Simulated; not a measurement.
# NdN, r2SCAN: a self-consistent calculation at fixed positions

Program: an electronic-structure code (development build), plane waves with its own PAW datasets. The cell is a known structure type with other elements put in, at an estimated volume. It was generated, and needn't be a real material.

## Input

Lengths are in Å, energies in eV and positions fractional. Keys for the starting density, mixing and convergence are left out.

```yaml
crystal:
  lattice:
    - [0.0, 2.548212, 2.548212]
    - [2.548212, 0.0, 2.548212]
    - [2.548212, 2.548212, 0.0]
  atoms:
    - { symbol: Nd, position: [0.0, 0.0, 0.0] }
    - { symbol: "N", position: [0.5, 0.5, 0.5] }
kpoints:
  mp_grid: { grid: [6, 6, 6], shift: [0.0, 0.0, 0.0] }
magnetization:
  spin_polarized: false
scf:
  occupations: { method: fermi_dirac }
  lower_state_search: standard
hamiltonian:
  pseudopotentials: { kind: paw }
  xc: r2scan
basis:
  ecutwfc: 500
```

## Result

- Free energy: -7730.6107 eV per cell, -3865.3053 eV per atom (its zero depends on the PAW datasets)
- Energy extrapolated to zero smearing: -7730.4721 eV per cell
- Valence electrons: 19
- k-points at the start of the run: 112 (the crystal's symmetry wasn't imposed)
- Spin: not polarised

Electrons near each atom are the smooth valence density's integral over a sphere (radii in Å: Nd 1.40, N 1.02). The spheres may overlap, only waves up to 11 Å⁻¹ are summed, and the values aren't ionic charges.

| Atom | Electrons |
|---|---|
| Nd 1 | 11.56 |
| N 2 | 4.78 |

Long-wave Fourier components of the smooth valence density, as its integral over the cell times exp(-iG·r), in electrons:

| h k l | d, Å | Re | Im |
|---|---|---|---|
| 0 0 1 | 2.942 | 2.91 | 0.00 |
| 0 1 0 | 2.942 | 2.92 | 0.00 |
| 1 0 0 | 2.942 | 2.91 | 0.00 |
| 1 1 1 | 2.942 | 2.91 | 0.00 |
| 0 1 1 | 2.548 | 8.14 | 0.00 |
| 1 0 1 | 2.548 | 8.14 | 0.00 |
| 1 1 0 | 2.548 | 8.14 | 0.00 |
| 0 1 -1 | 1.802 | 3.88 | 0.00 |
| 1 0 -1 | 1.802 | 3.88 | 0.00 |
| 1 1 2 | 1.802 | 3.88 | 0.00 |
| 1 2 1 | 1.802 | 3.88 | 0.00 |
| 1 -1 0 | 1.802 | 3.88 | 0.00 |
| 2 1 1 | 1.802 | 3.88 | 0.00 |
| 0 1 2 | 1.537 | 0.10 | 0.00 |

This state isn't known to be the ground state.
